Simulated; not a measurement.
# Zr2Br6, B3LYP5: a self-consistent calculation at fixed positions

Program: an electronic-structure code (development build), plane waves with its own PAW datasets. The cell is a known structure type with other elements put in, at an estimated volume. It was generated, and needn't be a real material.

## Input

Lengths are in Å, energies in eV and positions fractional. Keys for the starting density, mixing and convergence are left out.

```yaml
crystal:
  lattice:
    - [3.683057, 6.379241, 0.0]
    - [-3.683057, 6.379241, 0.0]
    - [0.0, 0.0, 4.180355]
  atoms:
    - { symbol: Zr, position: [0.3333, 0.3334, 0.25] }
    - { symbol: Zr, position: [0.6666, 0.6667, 0.75] }
    - { symbol: Br, position: [0.3882, 0.9136, 0.25] }
    - { symbol: Br, position: [0.0864, 0.3018, 0.75] }
    - { symbol: Br, position: [0.6982, 0.3882, 0.25] }
    - { symbol: Br, position: [0.6118, 0.0864, 0.75] }
    - { symbol: Br, position: [0.9136, 0.6982, 0.25] }
    - { symbol: Br, position: [0.3018, 0.6118, 0.75] }
kpoints:
  mp_grid: { grid: [2, 2, 3], shift: [0, 0, 0] }
magnetization:
  spin_polarized: false
scf:
  occupations: { method: fermi_dirac }
hamiltonian:
  pseudopotentials: { kind: paw }
  xc: b3lyp5
basis:
  ecutwfc: 420
```

## Result

The hybrid ran on the mesh above. Its free energy and density were then corrected to a 3×3×4 mesh, by adding the change that a BLYP run showed between the two meshes.

- Free energy: -25130.8143 eV per cell, -3141.3518 eV per atom (its zero depends on the PAW datasets)
- Valence electrons: 66
- k-points at the start of the run: 8
- Spin: not polarised

Electrons near each atom are the smooth valence density's integral over a sphere (radii in Å: Zr 1.40, Br 1.40). The spheres may overlap, only waves up to 11 Å⁻¹ are summed, and the values aren't ionic charges.

| Atom | Electrons |
|---|---|
| Zr 1 | 9.80 |
| Zr 2 | 9.80 |
| Br 3 | 6.20 |
| Br 4 | 6.20 |
| Br 5 | 6.20 |
| Br 6 | 6.20 |
| Br 7 | 6.20 |
| Br 8 | 6.20 |

Long-wave Fourier components of the smooth valence density, as the integral over the cell of the density times exp(-iG·r), in electrons:

| h k l | d, Å | Re | Im |
|---|---|---|---|
| 0 1 0 | 6.379 | -12.4 | 0.00 |
| 1 0 0 | 6.379 | -12.4 | 0.00 |
| 1 1 0 | 6.379 | -12.4 | 0.00 |
| 1 -1 0 | 3.683 | 5.45 | 0.01 |
| 1 2 0 | 3.683 | 5.45 | 0.00 |
| 2 1 0 | 3.683 | 5.45 | 0.00 |
| 0 1 1 | 3.497 | -5.80 | 0.00 |
| 0 1 -1 | 3.497 | 5.80 | 0.00 |
| 1 0 1 | 3.497 | -5.80 | 0.00 |
| 1 0 -1 | 3.497 | 5.80 | 0.00 |
| 1 1 1 | 3.497 | 5.80 | 0.00 |
| 1 1 -1 | 3.497 | -5.80 | 0.00 |
| 0 2 0 | 3.190 | -7.14 | 0.00 |
| 2 0 0 | 3.190 | -7.14 | 0.00 |

This state isn't known to be the ground state.
